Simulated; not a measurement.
# Pb4Fe3O8Cl, r2SCAN: a self-consistent calculation at fixed positions

Program: an electronic-structure code (development build), plane waves with its own PAW datasets. The cell matches entry 9009448 of the Crystallography Open Database, at 1.036 times its volume per atom.

## Input

Lengths are in Å, energies in eV and positions fractional. Keys for the starting density, mixing and convergence are left out.

```yaml
crystal:
  lattice:
    - [3.96689142, 0.0, 0.0]
    - [0.0, 3.96689142, 0.0]
    - [0.0, 0.0, 15.49313972]
  atoms:
    - { symbol: Pb, position: [0.0, 0.0, 0.0] }
    - { symbol: Pb, position: [0.0, 0.0, 0.237] }
    - { symbol: Pb, position: [0.0, 0.0, 0.501] }
    - { symbol: Pb, position: [0.0, 0.0, 0.745] }
    - { symbol: Fe, position: [0.5, 0.5, 0.363] }
    - { symbol: Fe, position: [0.5, 0.5, 0.619] }
    - { symbol: Fe, position: [0.5, 0.5, 0.87] }
    - { symbol: O, position: [0.5, 0.0, 0.339] }
    - { symbol: O, position: [0.0, 0.5, 0.339] }
    - { symbol: O, position: [0.5, 0.5, 0.478] }
    - { symbol: O, position: [0.5, 0.0, 0.607] }
    - { symbol: O, position: [0.0, 0.5, 0.607] }
    - { symbol: O, position: [0.5, 0.5, 0.747] }
    - { symbol: O, position: [0.5, 0.0, 0.915] }
    - { symbol: O, position: [0.0, 0.5, 0.915] }
    - { symbol: Cl, position: [0.5, 0.5, 0.121] }
kpoints:
  mp_grid: { grid: [5, 5, 2], shift: [0.0, 0.0, 0.0] }
magnetization:
  spin_polarized: false
scf:
  occupations: { method: gaussian, width: 0.1438 }
  lower_state_search: "off"
hamiltonian:
  pseudopotentials: { kind: paw }
  xc: r2scan
basis:
  ecutwfc: 500
```

## Result

- Free energy: -66767.8995 eV per cell, -4172.9937 eV per atom (its zero depends on the PAW datasets)
- Energy extrapolated to zero smearing: -66767.8210 eV per cell
- Valence electrons: 159
- k-points at the start of the run: 12
- Spin: not polarised

Electrons near each atom are the smooth valence density's integral over a sphere (radii in Å: Pb 1.40, Fe 1.40, O 0.95, Cl 1.28). The spheres may overlap, only waves up to 11 Å⁻¹ are summed, and the values aren't ionic charges.

| Atom | Electrons |
|---|---|
| Pb 1 | 11.89 |
| Pb 2 | 11.78 |
| Pb 3 | 11.74 |
| Pb 4 | 11.67 |
| Fe 5 | 16.19 |
| Fe 6 | 16.03 |
| Fe 7 | 15.68 |
| O 8 | 5.61 |
| O 9 | 5.61 |
| O 10 | 5.62 |
| O 11 | 5.64 |
| O 12 | 5.64 |
| O 13 | 5.63 |
| O 14 | 5.61 |
| O 15 | 5.61 |
| Cl 16 | 6.19 |

Long-wave Fourier components of the smooth valence density, as the integral over the cell of the density times exp(-iG·r), in electrons:

| h k l | d, Å | Re | Im |
|---|---|---|---|
| 0 0 1 | 15.493 | -16.8 | 14.1 |
| 0 0 2 | 7.747 | 1.46 | 16.1 |
| 0 0 3 | 5.164 | 15.1 | 20.0 |
| 0 1 0 | 3.967 | -15.9 | 0.00 |
| 1 0 0 | 3.967 | -15.9 | 0.00 |
| 0 0 4 | 3.873 | -17.5 | -4.71 |
| 0 1 1 | 3.843 | 11.1 | -9.49 |
| 0 1 -1 | 3.843 | 11.1 | 9.49 |
| 1 0 1 | 3.843 | 11.1 | -9.49 |
| 1 0 -1 | 3.843 | 11.1 | 9.49 |
| 0 1 2 | 3.531 | 1.89 | -11.0 |
| 0 1 -2 | 3.531 | 1.89 | 11.0 |
| 1 0 2 | 3.531 | 1.89 | -11.0 |
| 1 0 -2 | 3.531 | 1.89 | 11.0 |

This state isn't known to be the ground state. Spin polarisation was switched off, and a magnetic state may lie much lower.
